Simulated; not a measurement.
# BeCu3S4, PBE: a self-consistent calculation at fixed positions

Program: an electronic-structure code (development build), plane waves with its own PAW datasets. The cell is a known structure type with other elements put in, at an estimated volume. It was generated, and needn't be a real material.

## Input

Lengths are in Å, energies in eV and positions fractional. Keys for the starting density, mixing and convergence are left out.

```yaml
crystal:
  lattice:
    - [5.2902846, 0.0, 0.0]
    - [0.0, 5.2902846, 0.0]
    - [0.0, 0.0, 5.2902846]
  atoms:
    - { symbol: Be, position: [0.0, 0.0, 0.0] }
    - { symbol: Cu, position: [0.5, 0.0, 0.0] }
    - { symbol: Cu, position: [0.0, 0.5, 0.0] }
    - { symbol: Cu, position: [0.0, 0.0, 0.5] }
    - { symbol: S, position: [0.235, 0.235, 0.235] }
    - { symbol: S, position: [0.235, 0.765, 0.765] }
    - { symbol: S, position: [0.765, 0.765, 0.235] }
    - { symbol: S, position: [0.765, 0.235, 0.765] }
kpoints:
  mp_grid: { grid: [4, 4, 4], shift: [0.0, 0.0, 0.0] }
magnetization:
  spin_polarized: false
scf:
  occupations: { method: fermi_dirac }
  lower_state_search: "off"
hamiltonian:
  pseudopotentials: { kind: paw }
  xc: pbe
basis:
  ecutwfc: 420
```

## Result

- Free energy: -23578.7989 eV per cell, -2947.3499 eV per atom (its zero depends on the PAW datasets)
- Energy extrapolated to zero smearing: -23578.6998 eV per cell
- Valence electrons: 83
- k-points at the start of the run: 10
- Spin: not polarised

Electrons near each atom are the smooth valence density's integral over a sphere (radii in Å: Be 1.31, Cu 1.40, S 1.32). The spheres may overlap, only waves up to 11 Å⁻¹ are summed, and the values aren't ionic charges.

| Atom | Electrons |
|---|---|
| Be 1 | 2.40 |
| Cu 2 | 18.96 |
| Cu 3 | 18.96 |
| Cu 4 | 18.96 |
| S 5 | 5.44 |
| S 6 | 5.44 |
| S 7 | 5.44 |
| S 8 | 5.44 |

Long-wave Fourier components of the smooth valence density, as its integral over the cell times exp(-iG·r), in electrons:

| h k l | d, Å | Re | Im |
|---|---|---|---|
| 0 0 1 | 5.290 | 20.2 | 0.00 |
| 0 1 0 | 5.290 | 20.2 | 0.00 |
| 1 0 0 | 5.290 | 20.2 | 0.00 |
| 0 1 1 | 3.741 | -14.7 | 0.00 |
| 0 1 -1 | 3.741 | -14.7 | 0.00 |
| 1 0 1 | 3.741 | -14.7 | 0.00 |
| 1 0 -1 | 3.741 | -14.7 | 0.00 |
| 1 1 0 | 3.741 | -14.7 | 0.00 |
| 1 -1 0 | 3.741 | -14.7 | 0.00 |
| 1 1 1 | 3.054 | -43.3 | 10.6 |
| 1 1 -1 | 3.054 | -43.3 | -10.6 |
| 1 -1 1 | 3.054 | -43.3 | -10.6 |
| 1 -1 -1 | 3.054 | -43.3 | 10.6 |
| 0 0 2 | 2.645 | 33.3 | 0.00 |

This state isn't known to be the ground state.
